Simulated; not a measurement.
# ClBi, PBE: a self-consistent calculation at fixed positions

Program: an electronic-structure code (development build), plane waves with its own PAW datasets. The cell is a known structure type with other elements put in, then strained and with its atoms displaced. It was generated, and needn't be a real material.

## Input

Lengths are in Å, energies in eV and positions fractional. Keys for the starting density, mixing and convergence are left out.

```yaml
crystal:
  lattice:
    - [-0.00028, 3.07665, 3.049898]
    - [3.266812, -0.071157, 3.120776]
    - [3.242396, 3.123112, -0.046742]
  atoms:
    - { symbol: Cl, position: [0.982073, 0.028726, 0.987683] }
    - { symbol: Bi, position: [0.508908, 0.479527, 0.510349] }
kpoints:
  mp_grid: { grid: [5, 5, 5], shift: [0.5, 0.5, 0.0] }
magnetization:
  spin_polarized: false
scf:
  occupations: { method: gaussian, width: 0.0781 }
  lower_state_search: "off"
hamiltonian:
  pseudopotentials: { kind: paw }
  xc: pbe
basis:
  ecutwfc: 420
```

## Result

- Free energy: -13475.7281 eV per cell, -6737.8641 eV per atom (its zero depends on the PAW datasets)
- Energy extrapolated to zero smearing: -13475.7230 eV per cell
- Valence electrons: 22
- k-points at the start of the run: 63
- Spin: not polarised

Electrons near each atom are the smooth valence density's integral over a sphere (radii in Å: Cl 1.28, Bi 1.40). The spheres may overlap, only waves up to 11 Å⁻¹ are summed, and the values aren't ionic charges.

| Atom | Electrons |
|---|---|
| Cl 1 | 6.09 |
| Bi 2 | 12.58 |

Long-wave Fourier components of the smooth valence density, as its integral over the cell times exp(-iG·r), in electrons:

| h k l | d, Å | Re | Im |
|---|---|---|---|
| 0 1 0 | 3.719 | -5.06 | -2.01 |
| 0 0 1 | 3.682 | -5.03 | 0.95 |
| 1 0 0 | 3.606 | -4.98 | 1.00 |
| 1 1 1 | 3.606 | -4.97 | -0.03 |
| 0 1 1 | 3.255 | 12.3 | 0.14 |
| 1 0 1 | 3.134 | 11.8 | -0.29 |
| 1 1 0 | 3.107 | 11.8 | 0.34 |
| 1 -1 0 | 2.266 | 7.27 | -0.42 |
| 1 2 1 | 2.256 | 7.32 | 0.40 |
| 0 1 -1 | 2.249 | 7.21 | 0.53 |
| 1 1 2 | 2.249 | 7.34 | -0.14 |
| 1 0 -1 | 2.239 | 7.30 | 0.12 |
| 2 1 1 | 2.166 | 6.86 | -0.03 |
| 0 2 1 | 1.962 | -2.97 | -1.18 |

This state isn't known to be the ground state.
